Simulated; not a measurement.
# YbSb2Cs, PBE: a self-consistent calculation at fixed positions

Program: an electronic-structure code (development build), plane waves with its own PAW datasets. The cell is a known structure type with other elements put in, then strained and with its atoms displaced. It was generated, and needn't be a real material.

## Input

Lengths are in Å, energies in eV and positions fractional. Keys for the starting density, mixing and convergence are left out.

```yaml
crystal:
  lattice:
    - [2.02871, 3.776294, -0.165173]
    - [-1.872415, 3.686057, -0.078353]
    - [-0.216828, -2.754218, 8.021268]
  atoms:
    - { symbol: Yb, position: [0.496922, 0.505067, 0.49624] }
    - { symbol: Sb, position: [0.22173, 0.24336, 0.691675] }
    - { symbol: Sb, position: [0.775947, 0.777343, 0.30864] }
    - { symbol: Cs, position: [0.010217, 0.00149, 0.996531] }
kpoints:
  mp_grid: { grid: [5, 5, 3], shift: [0.0, 0.5, 0.0] }
magnetization:
  spin_polarized: false
scf:
  occupations: { method: fermi_dirac }
  lower_state_search: "off"
hamiltonian:
  pseudopotentials: { kind: paw }
  xc: pbe
basis:
  ecutwfc: 420
```

## Result

- Free energy: -32434.1457 eV per cell, -8108.5364 eV per atom (its zero depends on the PAW datasets)
- Energy extrapolated to zero smearing: -32434.0685 eV per cell
- Valence electrons: 63
- k-points at the start of the run: 38
- Spin: not polarised

Electrons near each atom are the smooth valence density's integral over a sphere (radii in Å: Yb 1.40, Sb 1.40, Cs 1.40). The spheres may overlap, only waves up to 11 Å⁻¹ are summed, and the values aren't ionic charges.

| Atom | Electrons |
|---|---|
| Yb 1 | 22.41 |
| Sb 2 | 13.31 |
| Sb 3 | 13.33 |
| Cs 4 | 6.78 |

Long-wave Fourier components of the smooth valence density, as its integral over the cell times exp(-iG·r), in electrons:

| h k l | d, Å | Re | Im |
|---|---|---|---|
| 0 0 1 | 7.922 | -24.9 | -0.36 |
| 0 0 2 | 3.961 | 7.22 | 1.13 |
| 1 1 -1 | 3.715 | -12.2 | 0.15 |
| 1 1 0 | 3.488 | 2.52 | 0.60 |
| 1 0 0 | 3.442 | -10.5 | -0.56 |
| 1 0 -1 | 3.432 | 2.10 | -0.56 |
| 0 1 0 | 3.363 | -11.7 | 0.38 |
| 0 1 -1 | 3.258 | 2.33 | 0.12 |
| 1 1 -2 | 3.251 | 37.7 | -2.38 |
| 0 1 1 | 2.955 | 34.7 | -1.13 |
| 1 0 1 | 2.938 | 34.0 | 0.66 |
| 1 0 -2 | 2.921 | -4.02 | 0.24 |
| 1 1 1 | 2.843 | -3.01 | -0.92 |
| 0 1 -2 | 2.754 | -3.35 | 0.49 |

This state isn't known to be the ground state.
